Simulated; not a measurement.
# Sc2Si4, PBE: a self-consistent calculation at fixed positions

Program: an electronic-structure code (development build), plane waves with its own PAW datasets. The cell is strained, with displaced atoms. It was generated, and needn't be a real material.

## Input

Lengths are in Å, energies in eV and positions fractional. Keys for the starting density, mixing and convergence are left out.

```yaml
crystal:
  lattice:
    - [3.614848, 0.021388, -3.783452]
    - [-1.793361, 3.29666, -0.00421]
    - [3.733707, 0.079711, 3.895662]
  atoms:
    - { symbol: Sc, position: [0.995546, 0.998134, 0.006845] }
    - { symbol: Sc, position: [0.5012, 0.998958, 0.499272] }
    - { symbol: Si, position: [0.415815, 0.660578, 0.914233] }
    - { symbol: Si, position: [0.913782, 0.678788, 0.426768] }
    - { symbol: Si, position: [0.08256, 0.331224, 0.585776] }
    - { symbol: Si, position: [0.594284, 0.328119, 0.08713] }
kpoints:
  mp_grid: { grid: [4, 5, 4], shift: [0.0, 0.5, 0.0] }
magnetization:
  spin_polarized: false
scf:
  occupations: { method: methfessel_paxton, width: 0.1893 }
  lower_state_search: "off"
hamiltonian:
  pseudopotentials: { kind: paw }
  xc: pbe
basis:
  ecutwfc: 420
```

## Result

- Free energy: -6816.1371 eV per cell, -1136.0228 eV per atom (its zero depends on the PAW datasets)
- Energy extrapolated to zero smearing: -6816.1348 eV per cell
- Valence electrons: 38
- k-points at the start of the run: 42
- Spin: not polarised

Electrons near each atom are the smooth valence density's integral over a sphere (radii in Å: Sc 1.40, Si 1.40). The spheres may overlap, only waves up to 11 Å⁻¹ are summed, and the values aren't ionic charges.

| Atom | Electrons |
|---|---|
| Sc 1 | 9.68 |
| Sc 2 | 9.68 |
| Si 3 | 4.05 |
| Si 4 | 4.12 |
| Si 5 | 4.11 |
| Si 6 | 4.06 |

Long-wave Fourier components of the smooth valence density, as its integral over the cell times exp(-iG·r), in electrons:

| h k l | d, Å | Re | Im |
|---|---|---|---|
| 0 0 1 | 5.046 | -0.12 | -0.27 |
| 1 0 0 | 4.880 | 0.09 | 0.51 |
| 1 0 -1 | 3.838 | 7.67 | 0.36 |
| 0 1 -1 | 3.373 | -0.03 | 0.38 |
| 1 -1 0 | 3.363 | 0.05 | 0.23 |
| 0 1 0 | 3.321 | 11.0 | 0.12 |
| 1 0 1 | 3.250 | 10.9 | -0.03 |
| 1 -1 1 | 3.178 | 10.5 | -0.14 |
| 1 -1 -1 | 2.529 | 11.9 | 0.23 |
| 0 0 2 | 2.523 | 11.9 | -0.47 |
| 1 1 -1 | 2.494 | 11.7 | 0.43 |
| 0 1 -2 | 2.472 | 11.6 | 0.55 |
| 2 0 0 | 2.440 | 11.2 | 0.20 |
| 2 -1 0 | 2.425 | 11.3 | 0.09 |

This state isn't known to be the ground state.
